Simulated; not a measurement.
# Na2C4Ag2H4, PBE: a self-consistent calculation at fixed positions

Program: an electronic-structure code (development build), plane waves with its own PAW datasets. The cell is a known structure type with other elements put in, then strained and with its atoms displaced. It was generated, and needn't be a real material.

## Input

Lengths are in Å, energies in eV and positions fractional. Keys for the starting density, mixing and convergence are left out.

```yaml
crystal:
  lattice:
    - [0.006995, 3.72099, -0.012629]
    - [3.269636, -1.854299, -0.033024]
    - [0.825585, 0.060179, -17.103883]
  atoms:
    - { symbol: Na, position: [0.971551, 0.005302, 0.251108] }
    - { symbol: Na, position: [0.028705, 0.998775, 0.749368] }
    - { symbol: C, position: [0.801265, 0.393844, 0.891695] }
    - { symbol: C, position: [0.419092, 0.62791, 0.610705] }
    - { symbol: C, position: [0.182146, 0.613473, 0.107307] }
    - { symbol: C, position: [0.595945, 0.400208, 0.390191] }
    - { symbol: Ag, position: [0.506514, 0.508178, 0.498921] }
    - { symbol: Ag, position: [0.99788, 0.513559, 0.998876] }
    - { symbol: H, position: [0.67888, 0.307787, 0.830827] }
    - { symbol: H, position: [0.37601, 0.681291, 0.671357] }
    - { symbol: H, position: [0.29876, 0.669458, 0.170015] }
    - { symbol: H, position: [0.623791, 0.321392, 0.327146] }
kpoints:
  mp_grid: { grid: [6, 6, 1], shift: [0.5, 0.5, 0.5] }
magnetization:
  spin_polarized: false
scf:
  occupations: { method: fermi_dirac }
  lower_state_search: "off"
hamiltonian:
  pseudopotentials: { kind: paw }
  xc: pbe
basis:
  ecutwfc: 420
```

## Result

- Free energy: -19203.1545 eV per cell, -1600.2629 eV per atom (its zero depends on the PAW datasets)
- Energy extrapolated to zero smearing: -19203.0074 eV per cell
- Valence electrons: 76
- k-points at the start of the run: 18
- Spin: not polarised

Electrons near each atom are the smooth valence density's integral over a sphere (radii in Å: Na 1.40, C 1.06, Ag 1.40, H 0.66). The spheres may overlap, only waves up to 11 Å⁻¹ are summed, and the values aren't ionic charges.

| Atom | Electrons |
|---|---|
| Na 1 | 8.19 |
| Na 2 | 8.19 |
| C 3 | 3.55 |
| C 4 | 3.54 |
| C 5 | 3.53 |
| C 6 | 3.52 |
| Ag 7 | 18.17 |
| Ag 8 | 18.26 |
| H 9 | 0.82 |
| H 10 | 0.87 |
| H 11 | 0.81 |
| H 12 | 0.81 |

Long-wave Fourier components of the smooth valence density, as its integral over the cell times exp(-iG·r), in electrons:

| h k l | d, Å | Re | Im |
|---|---|---|---|
| 0 0 1 | 17.092 | 0.00 | 0.04 |
| 0 0 2 | 8.546 | 20.1 | 0.54 |
| 0 0 3 | 5.697 | 0.55 | 0.00 |
| 0 0 4 | 4.273 | 32.5 | 0.74 |
| 0 0 5 | 3.418 | -0.59 | -0.17 |
| 0 1 0 | 3.267 | -21.4 | 2.02 |
| 0 1 1 | 3.245 | -0.53 | 0.43 |
| 1 0 0 | 3.238 | 9.75 | 0.97 |
| 1 -1 0 | 3.229 | 9.38 | -1.26 |
| 1 0 1 | 3.203 | 31.9 | -0.58 |
| 1 -1 -1 | 3.187 | -31.7 | -1.54 |
| 0 1 -1 | 3.174 | 0.23 | 0.05 |
| 1 0 -1 | 3.161 | 29.6 | -0.34 |
| 1 -1 1 | 3.159 | -29.6 | -1.88 |

This state isn't known to be the ground state.
